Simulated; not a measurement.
# Cr2Tl4, PBE: a self-consistent calculation at fixed positions

Program: an electronic-structure code (development build), plane waves with its own PAW datasets. The cell is a known structure type with other elements put in, at an estimated volume. It was generated, and needn't be a real material.

## Input

Lengths are in Å, energies in eV and positions fractional. Keys for the starting density, mixing and convergence are left out.

```yaml
crystal:
  lattice:
    - [0.0, 0.0, 5.392766]
    - [3.495668, -3.495668, 2.696383]
    - [3.495668, 3.495668, -2.696383]
  atoms:
    - { symbol: Cr, position: [0.25, 0.0, 0.0] }
    - { symbol: Cr, position: [0.75, 0.0, 0.0] }
    - { symbol: Tl, position: [0.66, 0.5, 0.82] }
    - { symbol: Tl, position: [0.16, 0.18, 0.5] }
    - { symbol: Tl, position: [0.34, 0.5, 0.18] }
    - { symbol: Tl, position: [0.84, 0.82, 0.5] }
kpoints:
  mp_grid: { grid: [4, 4, 4], shift: [0.0, 0.0, 0.0] }
magnetization:
  spin_polarized: false
scf:
  occupations: { method: fermi_dirac }
  lower_state_search: "off"
hamiltonian:
  pseudopotentials: { kind: paw }
  xc: pbe
basis:
  ecutwfc: 420
```

## Result

- Free energy: -52528.0619 eV per cell, -8754.6770 eV per atom (its zero depends on the PAW datasets)
- Energy extrapolated to zero smearing: -52527.9357 eV per cell
- Valence electrons: 80
- k-points at the start of the run: 13
- Spin: not polarised

Electrons near each atom are the smooth valence density's integral over a sphere (radii in Å: Cr 1.40, Tl 1.40). The spheres may overlap, only waves up to 11 Å⁻¹ are summed, and the values aren't ionic charges.

| Atom | Electrons |
|---|---|
| Cr 1 | 13.12 |
| Cr 2 | 13.12 |
| Tl 3 | 11.34 |
| Tl 4 | 11.34 |
| Tl 5 | 11.34 |
| Tl 6 | 11.34 |

Long-wave Fourier components of the smooth valence density, as its integral over the cell times exp(-iG·r), in electrons:

| h k l | d, Å | Re | Im |
|---|---|---|---|
| 0 0 1 | 4.944 | 12.3 | 0.00 |
| 0 1 0 | 4.944 | 12.3 | 0.00 |
| 0 1 1 | 3.496 | 6.90 | 0.00 |
| 0 1 -1 | 3.496 | 6.90 | 0.00 |
| 1 2 0 | 2.705 | -18.7 | 0.00 |
| 1 -1 -1 | 2.705 | -18.7 | 0.00 |
| 1 0 1 | 2.705 | -18.7 | 0.00 |
| 1 0 -2 | 2.705 | 18.7 | 0.00 |
| 1 1 1 | 2.705 | 18.7 | 0.00 |
| 1 1 -2 | 2.705 | -18.7 | 0.00 |
| 1 2 -1 | 2.705 | 18.7 | 0.00 |
| 1 -1 0 | 2.705 | 18.7 | 0.00 |
| 2 1 -1 | 2.696 | 7.16 | 0.00 |
| 0 0 2 | 2.472 | 19.9 | 0.00 |

This state isn't known to be the ground state.
